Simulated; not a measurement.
# Ni2Ta2N2, HSE06: a self-consistent calculation at fixed positions

Program: an electronic-structure code (development build), plane waves with its own PAW datasets. The cell is a known structure type with other elements put in, at an estimated volume. It was generated, and needn't be a real material.

## Input

Lengths are in Å, energies in eV and positions fractional. Keys for the starting density, mixing and convergence are left out.

```yaml
crystal:
  lattice:
    - [2.994613, 0.0, 0.0]
    - [0.0, 2.994613, 0.0]
    - [0.0, 0.0, 7.581298]
  atoms:
    - { symbol: Ni, position: [0.0, 0.5, 0.9], spin: 2.0 }
    - { symbol: Ni, position: [0.5, 0.0, 0.1], spin: 2.0 }
    - { symbol: Ta, position: [0.0, 0.5, 0.335], spin: 0.0 }
    - { symbol: Ta, position: [0.5, 0.0, 0.665], spin: 0.0 }
    - { symbol: "N", position: [0.0, 0.5, 0.617], spin: 0.0 }
    - { symbol: "N", position: [0.5, 0.0, 0.383], spin: 0.0 }
kpoints:
  mp_grid: { grid: [6, 6, 3], shift: [0, 0, 0] }
magnetization:
  spin_polarized: true
scf:
  occupations: { method: fermi_dirac }
hamiltonian:
  pseudopotentials: { kind: paw }
  xc: hse06
basis:
  ecutwfc: 420
```

## Result

- Free energy: -32312.4583 eV per cell, -5385.4097 eV per atom (its zero depends on the PAW datasets)
- Energy extrapolated to zero smearing: -32312.4273 eV per cell
- Valence electrons: 72
- k-points at the start of the run: 20
- Spin: collinear
- Total spin moment of the cell: about 1.9 μB

Electrons near each atom are the smooth valence density's integral over a sphere (radii in Å: Ni 1.38, Ta 1.40, N 1.02). The spheres may overlap, only waves up to 11 Å⁻¹ are summed, and the values aren't ionic charges. The spin moments are the program's own, from other spheres that don't overlap.

| Atom | Electrons | Spin moment, μB |
|---|---|---|
| Ni 1 | 17.73 | 0.91 |
| Ni 2 | 17.73 | 0.91 |
| Ta 3 | 11.56 | 0.03 |
| Ta 4 | 11.56 | 0.03 |
| N 5 | 5.21 | 0.00 |
| N 6 | 5.21 | 0.00 |

Long-wave Fourier components of the smooth valence density, as its integral over the cell times exp(-iG·r), in electrons:

| h k l | d, Å | Re | Im |
|---|---|---|---|
| 0 0 1 | 7.581 | 9.15 | 0.00 |
| 0 0 2 | 3.791 | 2.15 | 0.00 |
| 0 1 1 | 2.785 | 0.00 | -9.47 |
| 0 1 -1 | 2.785 | 0.00 | 9.47 |
| 1 0 1 | 2.785 | 0.00 | 9.46 |
| 1 0 -1 | 2.785 | 0.00 | -9.46 |
| 0 0 3 | 2.527 | 6.02 | 0.00 |
| 0 1 2 | 2.350 | 0.00 | -25.3 |
| 0 1 -2 | 2.350 | 0.00 | 25.3 |
| 1 0 2 | 2.350 | 0.00 | 25.3 |
| 1 0 -2 | 2.350 | 0.00 | -25.3 |
| 1 1 0 | 2.118 | -34.0 | 0.00 |
| 1 -1 0 | 2.118 | -34.0 | 0.00 |
| 1 1 1 | 2.039 | -10.2 | 0.00 |

This state isn't known to be the ground state.
